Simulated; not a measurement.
# I2O4Sr2Bi2Be, r2SCAN: a self-consistent calculation at fixed positions

Program: an electronic-structure code (development build), plane waves with its own PAW datasets. The cell is a crystal's, with a point defect. It was generated, and needn't be a real material.

## Input

Lengths are in Å, energies in eV and positions fractional. Keys for the starting density, mixing and convergence are left out.

```yaml
crystal:
  lattice:
    - [5.821722, -0.066541, -0.006905]
    - [2.987542, -6.725847, -0.049652]
    - [0.006745, -0.039162, -5.813543]
  atoms:
    - { symbol: I, position: [0.72947, 0.534407, 0.770914] }
    - { symbol: I, position: [0.267938, 0.47014, 0.291188] }
    - { symbol: O, position: [0.21129, 0.007601, 0.985247] }
    - { symbol: O, position: [0.778074, 0.996127, 0.501462] }
    - { symbol: O, position: [0.762395, 0.013512, 0.014221] }
    - { symbol: O, position: [0.26258, 0.971747, 0.493429] }
    - { symbol: Sr, position: [0.413167, 0.161729, 0.753372] }
    - { symbol: Sr, position: [0.552569, 0.851827, 0.234407] }
    - { symbol: Bi, position: [0.075899, 0.877484, 0.801658] }
    - { symbol: Bi, position: [0.936021, 0.172514, 0.209042] }
    - { symbol: Be, position: [0.040881, 0.594535, 0.613687] }
kpoints:
  mp_grid: { grid: [4, 3, 3], shift: [0.0, 0.5, 0.5] }
magnetization:
  spin_polarized: false
scf:
  occupations: { method: fermi_dirac, width: 0.0134 }
  lower_state_search: "off"
hamiltonian:
  pseudopotentials: { kind: paw }
  xc: r2scan
basis:
  ecutwfc: 500
```

## Result

- Free energy: -49357.2689 eV per cell, -4487.0244 eV per atom (its zero depends on the PAW datasets)
- Energy extrapolated to zero smearing: -49357.2675 eV per cell
- Valence electrons: 110
- k-points at the start of the run: 19
- Spin: not polarised

Electrons near each atom are the smooth valence density's integral over a sphere (radii in Å: I 1.40, O 0.95, Sr 1.40, Bi 1.40, Be 1.31). The spheres may overlap, only waves up to 11 Å⁻¹ are summed, and the values aren't ionic charges.

| Atom | Electrons |
|---|---|
| I 1 | 15.20 |
| I 2 | 15.18 |
| O 3 | 6.01 |
| O 4 | 5.60 |
| O 5 | 5.79 |
| O 6 | 5.68 |
| Sr 7 | 8.18 |
| Sr 8 | 8.27 |
| Bi 9 | 13.34 |
| Bi 10 | 12.85 |
| Be 11 | 2.10 |

Long-wave Fourier components of the smooth valence density, as its integral over the cell times exp(-iG·r), in electrons:

| h k l | d, Å | Re | Im |
|---|---|---|---|
| 0 1 0 | 6.691 | 16.5 | -1.08 |
| 0 0 1 | 5.813 | 4.70 | 0.99 |
| 1 1 0 | 5.383 | 7.81 | -3.66 |
| 1 0 0 | 5.293 | 8.01 | -2.52 |
| 0 1 1 | 4.418 | -4.64 | 0.01 |
| 0 1 -1 | 4.359 | 16.9 | -1.75 |
| 1 1 1 | 3.964 | 14.5 | -5.58 |
| 1 1 -1 | 3.935 | -3.71 | -6.67 |
| 1 0 -1 | 3.921 | 14.8 | 4.27 |
| 1 0 1 | 3.907 | -4.63 | 5.34 |
| 1 2 0 | 3.580 | 12.3 | -1.91 |
| 1 -1 0 | 3.502 | 9.24 | 0.49 |
| 0 2 0 | 3.345 | 31.1 | 1.32 |
| 1 2 1 | 3.065 | -41.8 | 9.35 |

This state isn't known to be the ground state.
